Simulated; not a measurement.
# BiYb, PBE: a self-consistent calculation at fixed positions

Program: an electronic-structure code (development build), plane waves with its own PAW datasets. The cell is a known structure type with other elements put in, then strained and with its atoms displaced. It was generated, and needn't be a real material.

## Input

Lengths are in Å, energies in eV and positions fractional. Keys for the starting density, mixing and convergence are left out.

```yaml
crystal:
  lattice:
    - [-0.000173, 3.050267, 3.047314]
    - [3.050888, -0.001608, 3.048748]
    - [3.046843, 3.047657, 0.002436]
  atoms:
    - { symbol: Bi, position: [0.000366, 0.046681, 0.998887] }
    - { symbol: Yb, position: [0.513274, 0.520988, 0.474189] }
kpoints:
  mp_grid: { grid: [5, 5, 5], shift: [0.0, 0.0, 0.0] }
magnetization:
  spin_polarized: false
scf:
  occupations: { method: fermi_dirac }
  lower_state_search: "off"
hamiltonian:
  pseudopotentials: { kind: paw }
  xc: pbe
basis:
  ecutwfc: 420
```

## Result

- Free energy: -26192.6763 eV per cell, -13096.3382 eV per atom (its zero depends on the PAW datasets)
- Energy extrapolated to zero smearing: -26192.6157 eV per cell
- Valence electrons: 39
- k-points at the start of the run: 63
- Spin: not polarised

Electrons near each atom are the smooth valence density's integral over a sphere (radii in Å: Bi 1.40, Yb 1.40). The spheres may overlap, only waves up to 11 Å⁻¹ are summed, and the values aren't ionic charges.

| Atom | Electrons |
|---|---|
| Bi 1 | 13.11 |
| Yb 2 | 22.09 |

Long-wave Fourier components of the smooth valence density, as its integral over the cell times exp(-iG·r), in electrons:

| h k l | d, Å | Re | Im |
|---|---|---|---|
| 0 1 0 | 3.523 | -8.82 | -0.34 |
| 1 0 0 | 3.521 | -8.52 | 1.47 |
| 1 1 1 | 3.520 | -8.94 | -1.71 |
| 0 0 1 | 3.517 | -8.34 | -2.82 |
| 1 0 1 | 3.050 | 24.6 | 1.34 |
| 0 1 1 | 3.049 | 24.3 | -1.77 |
| 1 1 0 | 3.047 | 23.9 | -5.88 |
| 1 -1 0 | 2.158 | 17.6 | 2.04 |
| 1 2 1 | 2.156 | 16.8 | -5.08 |
| 2 1 1 | 2.156 | 17.5 | -3.16 |
| 0 1 -1 | 2.155 | 17.0 | -5.18 |
| 1 1 2 | 2.155 | 17.5 | 0.03 |
| 1 0 -1 | 2.154 | 17.4 | -3.16 |
| 0 2 1 | 1.840 | -7.75 | -0.88 |

This state isn't known to be the ground state.
